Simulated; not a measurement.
# B8Na8, a composed functional: a self-consistent calculation at fixed positions

Program: an electronic-structure code (development build), plane waves with its own PAW datasets. The cell is a known structure type with other elements put in, at an estimated volume. It was generated, and needn't be a real material.

## Input

Lengths are in Å, energies in eV and positions fractional. Keys for the starting density, mixing and convergence are left out.

```yaml
crystal:
  lattice:
    - [0.0, 5.942032, 0.0]
    - [5.516797, -2.971016, 0.0]
    - [-0.632551, 2.971016, -8.847801]
  atoms:
    - { symbol: B, position: [0.35321, 0.93379, 0.81219] }
    - { symbol: B, position: [0.23161, 0.56621, 0.68781] }
    - { symbol: B, position: [0.64679, 0.06621, 0.18781] }
    - { symbol: B, position: [0.76839, 0.43379, 0.31219] }
    - { symbol: B, position: [0.13678, 0.83853, 0.64345] }
    - { symbol: B, position: [0.9417, 0.66147, 0.85655] }
    - { symbol: B, position: [0.86322, 0.16147, 0.35655] }
    - { symbol: B, position: [0.0583, 0.33853, 0.14345] }
    - { symbol: Na, position: [0.68847, 0.34197, 0.64117] }
    - { symbol: Na, position: [0.98767, 0.15803, 0.85883] }
    - { symbol: Na, position: [0.31153, 0.65803, 0.35883] }
    - { symbol: Na, position: [0.01233, 0.84197, 0.14117] }
    - { symbol: Na, position: [0.46282, 0.69074, 0.95332] }
    - { symbol: Na, position: [0.7254, 0.80926, 0.54668] }
    - { symbol: Na, position: [0.53718, 0.30926, 0.04668] }
    - { symbol: Na, position: [0.2746, 0.19074, 0.45332] }
kpoints:
  mp_grid: { grid: [4, 3, 2], shift: [0.5, 0.0, 0.0] }
magnetization:
  spin_polarized: false
scf:
  occupations: { method: fermi_dirac }
  lower_state_search: "off"
hamiltonian:
  pseudopotentials: { kind: paw }
  xc: { exchange: rpw86, correlation: none }
basis:
  ecutwfc: 420
```

## Result

- Free energy: -13095.6087 eV per cell, -818.4755 eV per atom (its zero depends on the PAW datasets)
- Energy extrapolated to zero smearing: -13095.3879 eV per cell
- Valence electrons: 96
- k-points at the start of the run: 12
- Spin: not polarised

Electrons near each atom are the smooth valence density's integral over a sphere (radii in Å: B 1.15, Na 1.40). The spheres may overlap, only waves up to 11 Å⁻¹ are summed, and the values aren't ionic charges.

| Atom | Electrons |
|---|---|
| B 1 | 2.34 |
| B 2 | 2.35 |
| B 3 | 2.34 |
| B 4 | 2.35 |
| B 5 | 2.37 |
| B 6 | 2.37 |
| B 7 | 2.37 |
| B 8 | 2.37 |
| Na 9 | 8.28 |
| Na 10 | 8.28 |
| Na 11 | 8.28 |
| Na 12 | 8.28 |
| Na 13 | 8.33 |
| Na 14 | 8.33 |
| Na 15 | 8.33 |
| Na 16 | 8.33 |

Long-wave Fourier components of the smooth valence density, as its integral over the cell times exp(-iG·r), in electrons:

| h k l | d, Å | Re | Im |
|---|---|---|---|
| 1 0 0 | 5.061 | -2.94 | 0.00 |
| 1 -1 1 | 5.061 | -2.95 | 0.00 |
| 1 0 1 | 4.969 | -5.84 | 0.00 |
| 1 -1 0 | 4.969 | 5.85 | 0.00 |
| 0 1 -1 | 4.830 | -2.57 | 0.00 |
| 0 1 1 | 4.530 | 2.84 | 0.00 |
| 0 0 2 | 4.424 | 11.5 | 0.00 |
| 1 0 -1 | 3.980 | 7.74 | 0.00 |
| 1 -1 2 | 3.980 | -7.76 | 0.00 |
| 1 0 2 | 3.849 | 1.69 | 0.00 |
| 1 -1 -1 | 3.849 | 1.69 | 0.00 |
| 1 1 0 | 3.107 | 16.3 | 0.00 |
| 1 -2 1 | 3.107 | -16.3 | 0.00 |
| 1 1 1 | 3.043 | 23.7 | 0.00 |

This state isn't known to be the ground state.
